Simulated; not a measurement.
# Te2Cu2Na2, r2SCAN: a self-consistent calculation at fixed positions

Program: an electronic-structure code (development build), plane waves with its own PAW datasets. The cell is a crystal's, with a point defect. It was generated, and needn't be a real material.

## Input

Lengths are in Å, energies in eV and positions fractional. Keys for the starting density, mixing and convergence are left out.

```yaml
crystal:
  lattice:
    - [4.313748, 0.011651, 0.075174]
    - [0.011651, 4.378182, 0.014268]
    - [0.122029, 0.023162, 6.928536]
  atoms:
    - { symbol: Te, position: [0.739654, 0.23377, 0.508528] }
    - { symbol: Cu, position: [0.227076, 0.759284, 0.516121] }
    - { symbol: Na, position: [0.254708, 0.243002, 0.165976] }
    - { symbol: Na, position: [0.765844, 0.757038, 0.838946] }
    - { symbol: Te, position: [0.26296, 0.243594, 0.718597] }
    - { symbol: Cu, position: [0.728994, 0.734558, 0.271137] }
kpoints:
  mp_grid: { grid: [4, 4, 3], shift: [0.0, 0.0, 0.0] }
magnetization:
  spin_polarized: false
scf:
  occupations: { method: fermi_dirac }
  lower_state_search: "off"
hamiltonian:
  pseudopotentials: { kind: paw }
  xc: r2scan
basis:
  ecutwfc: 500
```

## Result

- Free energy: -30226.7454 eV per cell, -5037.7909 eV per atom (its zero depends on the PAW datasets)
- Energy extrapolated to zero smearing: -30226.7079 eV per cell
- Valence electrons: 88
- k-points at the start of the run: 26
- Spin: not polarised

Electrons near each atom are the smooth valence density's integral over a sphere (radii in Å: Te 1.40, Cu 1.40, Na 1.40). The spheres may overlap, only waves up to 11 Å⁻¹ are summed, and the values aren't ionic charges.

| Atom | Electrons |
|---|---|
| Te 1 | 14.36 |
| Cu 2 | 18.49 |
| Na 3 | 8.28 |
| Na 4 | 8.30 |
| Te 5 | 14.49 |
| Cu 6 | 18.31 |

Long-wave Fourier components of the smooth valence density, as the integral over the cell of the density times exp(-iG·r), in electrons:

| h k l | d, Å | Re | Im |
|---|---|---|---|
| 0 0 1 | 6.925 | -28.6 | -1.53 |
| 0 1 0 | 4.378 | 1.74 | 9.10 |
| 1 0 0 | 4.312 | -1.06 | -0.04 |
| 1 0 1 | 3.719 | 14.3 | 7.05 |
| 0 1 1 | 3.711 | 11.6 | -2.44 |
| 0 1 -1 | 3.690 | -14.8 | -6.69 |
| 1 0 -1 | 3.604 | -15.7 | 2.72 |
| 0 0 2 | 3.463 | -5.67 | -4.12 |
| 1 1 0 | 3.080 | -13.1 | 0.82 |
| 1 -1 0 | 3.064 | 13.5 | -4.17 |
| 1 1 1 | 2.846 | -30.7 | 5.13 |
| 1 -1 1 | 2.823 | 27.5 | -5.13 |
| 1 1 -1 | 2.784 | -21.1 | -8.88 |
| 1 -1 -1 | 2.781 | 23.9 | 9.55 |

This state isn't known to be the ground state.
